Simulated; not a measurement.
# RbBi4As3, PBE0: a self-consistent calculation at fixed positions

Program: an electronic-structure code (development build), plane waves with its own PAW datasets. The cell is a known structure type with other elements put in, then strained and with its atoms displaced. It was generated, and needn't be a real material.

## Input

Lengths are in Å, energies in eV and positions fractional. Keys for the starting density, mixing and convergence are left out.

```yaml
crystal:
  lattice:
    - [4.741622, -0.104598, -0.033755]
    - [-0.104598, 4.702988, 0.006659]
    - [-0.083792, 0.01653, 12.273215]
  atoms:
    - { symbol: Rb, position: [0.994215, 0.009452, 0.511207] }
    - { symbol: Bi, position: [0.015251, 0.490811, 0.148347] }
    - { symbol: Bi, position: [0.478839, 0.027838, 0.172064] }
    - { symbol: Bi, position: [0.982237, 0.524714, 0.828454] }
    - { symbol: Bi, position: [0.538783, 0.9814, 0.844925] }
    - { symbol: As, position: [0.490537, 0.513532, 0.301776] }
    - { symbol: As, position: [0.494617, 0.517087, 0.71279] }
    - { symbol: As, position: [0.949443, 0.950939, 0.984721] }
kpoints:
  mp_grid: { grid: [2, 2, 1], shift: [0, 0, 0] }
magnetization:
  spin_polarized: false
scf:
  occupations: { method: fermi_dirac }
hamiltonian:
  pseudopotentials: { kind: paw }
  xc: pbe0
basis:
  ecutwfc: 420
```

## Result

The hybrid ran on the mesh above. Its free energy and density were then corrected to a 4×4×2 mesh, by adding the change that a PBE run showed between the two meshes.

- Free energy: -67427.8199 eV per cell, -8428.4775 eV per atom (its zero depends on the PAW datasets)
- Valence electrons: 114
- k-points at the start of the run: 4
- Spin: not polarised

Electrons near each atom are the smooth valence density's integral over a sphere (radii in Å: Rb 1.40, Bi 1.40, As 1.40). The spheres may overlap, only waves up to 11 Å⁻¹ are summed, and the values aren't ionic charges.

| Atom | Electrons |
|---|---|
| Rb 1 | 7.43 |
| Bi 2 | 12.78 |
| Bi 3 | 12.79 |
| Bi 4 | 12.90 |
| Bi 5 | 12.90 |
| As 6 | 13.88 |
| As 7 | 14.05 |
| As 8 | 14.00 |

Long-wave Fourier components of the smooth valence density, as its integral over the cell times exp(-iG·r), in electrons:

| h k l | d, Å | Re | Im |
|---|---|---|---|
| 0 0 1 | 12.272 | 28.2 | 2.69 |
| 0 0 2 | 6.136 | -24.8 | 3.37 |
| 1 0 0 | 4.738 | -6.72 | 4.35 |
| 0 1 0 | 4.699 | -7.02 | 6.28 |
| 1 0 -1 | 4.441 | 19.1 | 1.84 |
| 1 0 1 | 4.399 | 7.04 | 7.39 |
| 0 1 1 | 4.392 | 6.67 | 3.55 |
| 0 1 -1 | 4.385 | 17.3 | 3.57 |
| 0 0 3 | 4.091 | -16.6 | 0.99 |
| 1 0 -2 | 3.775 | 41.4 | 6.43 |
| 0 1 2 | 3.735 | 29.3 | 2.97 |
| 0 1 -2 | 3.727 | 39.0 | -0.74 |
| 1 0 2 | 3.725 | 30.3 | 1.77 |
| 1 -1 0 | 3.413 | 2.87 | 3.11 |

This state isn't known to be the ground state.
